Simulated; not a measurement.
# HgSnCu2S4, PBE: a self-consistent calculation at fixed positions

Program: an electronic-structure code (development build), plane waves with its own PAW datasets. The cell is strained, with displaced atoms. It was generated, and needn't be a real material.

## Input

Lengths are in Å, energies in eV and positions fractional. Keys for the starting density, mixing and convergence are left out.

```yaml
crystal:
  lattice:
    - [0.048626, 5.676175, -0.056812]
    - [5.66849, 0.048626, -0.020124]
    - [2.878141, 2.917687, -5.583454]
  atoms:
    - { symbol: Hg, position: [0.993019, 0.988305, 0.005208] }
    - { symbol: Sn, position: [0.513271, 0.507054, 0.997676] }
    - { symbol: Cu, position: [0.245456, 0.741348, 0.502278] }
    - { symbol: Cu, position: [0.760942, 0.257916, 0.490235] }
    - { symbol: S, position: [0.59929, 0.595705, 0.278537] }
    - { symbol: S, position: [0.391593, 0.872423, 0.728765] }
    - { symbol: S, position: [0.121947, 0.119846, 0.270102] }
    - { symbol: S, position: [0.881868, 0.412098, 0.7184] }
kpoints:
  mp_grid: { grid: [4, 4, 3], shift: [0.0, 0.0, 0.0] }
magnetization:
  spin_polarized: false
scf:
  occupations: { method: fermi_dirac }
  lower_state_search: "off"
hamiltonian:
  pseudopotentials: { kind: paw }
  xc: pbe
basis:
  ecutwfc: 420
```

## Result

- Free energy: -36698.5077 eV per cell, -4587.3135 eV per atom (its zero depends on the PAW datasets)
- Energy extrapolated to zero smearing: -36698.4985 eV per cell
- Valence electrons: 96
- k-points at the start of the run: 26
- Spin: not polarised

Electrons near each atom are the smooth valence density's integral over a sphere (radii in Å: Hg 1.40, Sn 1.40, Cu 1.40, S 1.32). The spheres may overlap, only waves up to 11 Å⁻¹ are summed, and the values aren't ionic charges.

| Atom | Electrons |
|---|---|
| Hg 1 | 18.55 |
| Sn 2 | 12.30 |
| Cu 3 | 18.60 |
| Cu 4 | 18.52 |
| S 5 | 5.40 |
| S 6 | 5.35 |
| S 7 | 5.34 |
| S 8 | 5.40 |

Long-wave Fourier components of the smooth valence density, as its integral over the cell times exp(-iG·r), in electrons:

| h k l | d, Å | Re | Im |
|---|---|---|---|
| 0 0 1 | 5.544 | -9.15 | -1.22 |
| 1 0 1 | 5.093 | 4.60 | 0.78 |
| 0 1 1 | 5.061 | 5.18 | 0.71 |
| 0 1 0 | 5.033 | 2.63 | 2.03 |
| 1 0 0 | 5.011 | 6.67 | 1.31 |
| 1 1 1 | 4.045 | -7.43 | -0.50 |
| 1 -1 0 | 3.976 | -7.41 | -0.49 |
| 1 1 2 | 3.298 | 52.1 | 12.8 |
| 1 -1 1 | 3.245 | 52.1 | -12.5 |
| 1 1 0 | 3.238 | 51.7 | -11.6 |
| 1 -1 -1 | 3.217 | 51.6 | 9.77 |
| 1 0 2 | 3.126 | 4.37 | -0.06 |
| 0 1 2 | 3.106 | 5.69 | 0.16 |
| 0 1 -1 | 3.086 | 8.36 | 1.94 |

This state isn't known to be the ground state.
